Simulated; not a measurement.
# Si2Rh4, a composed functional: a self-consistent calculation at fixed positions

Program: an electronic-structure code (development build), plane waves with its own PAW datasets. The cell is a known structure type with other elements put in, at an estimated volume. It was generated, and needn't be a real material.

## Input

Lengths are in Å, energies in eV and positions fractional. Keys for the starting density, mixing and convergence are left out.

```yaml
crystal:
  lattice:
    - [4.66138046, 0.0, 0.0]
    - [0.0, 4.66138046, 0.0]
    - [0.0, 0.0, 2.97205643]
  atoms:
    - { symbol: Si, position: [0.0, 0.0, 0.0] }
    - { symbol: Si, position: [0.5, 0.5, 0.5] }
    - { symbol: Rh, position: [0.3059, 0.3059, 0.0] }
    - { symbol: Rh, position: [0.1941, 0.8059, 0.5] }
    - { symbol: Rh, position: [0.6941, 0.6941, 0.0] }
    - { symbol: Rh, position: [0.8059, 0.1941, 0.5] }
kpoints:
  mp_grid: { grid: [4, 4, 6], shift: [0.5, 0.5, 0.5] }
magnetization:
  spin_polarized: false
scf:
  occupations: { method: fermi_dirac }
  lower_state_search: "off"
hamiltonian:
  pseudopotentials: { kind: paw }
  xc: { exchange: slater, correlation: pbe }
basis:
  ecutwfc: 420
```

## Result

- Free energy: -26094.8040 eV per cell, -4349.1340 eV per atom (its zero depends on the PAW datasets)
- Energy extrapolated to zero smearing: -26094.7480 eV per cell
- Valence electrons: 76
- k-points at the start of the run: 9
- Spin: not polarised

Electrons near each atom are the smooth valence density's integral over a sphere (radii in Å: Si 1.40, Rh 1.40). The spheres may overlap, only waves up to 11 Å⁻¹ are summed, and the values aren't ionic charges.

| Atom | Electrons |
|---|---|
| Si 1 | 8.65 |
| Si 2 | 8.65 |
| Rh 3 | 17.55 |
| Rh 4 | 17.55 |
| Rh 5 | 17.55 |
| Rh 6 | 17.55 |

Long-wave Fourier components of the smooth valence density, as its integral over the cell times exp(-iG·r), in electrons:

| h k l | d, Å | Re | Im |
|---|---|---|---|
| 1 1 0 | 3.296 | 8.43 | 0.00 |
| 1 -1 0 | 3.296 | 8.43 | 0.00 |
| 0 1 1 | 2.506 | -11.1 | 0.00 |
| 0 1 -1 | 2.506 | -11.1 | 0.00 |
| 1 0 1 | 2.506 | -11.1 | 0.00 |
| 1 0 -1 | 2.506 | -11.1 | 0.00 |
| 0 2 0 | 2.331 | -24.2 | 0.00 |
| 2 0 0 | 2.331 | -24.2 | 0.00 |
| 1 1 1 | 2.207 | -27.1 | 0.00 |
| 1 1 -1 | 2.207 | -27.1 | 0.00 |
| 1 -1 1 | 2.207 | 27.1 | 0.00 |
| 1 -1 -1 | 2.207 | 27.1 | 0.00 |
| 1 2 0 | 2.085 | 17.3 | 0.00 |
| 1 -2 0 | 2.085 | -17.3 | 0.00 |

This state isn't known to be the ground state.
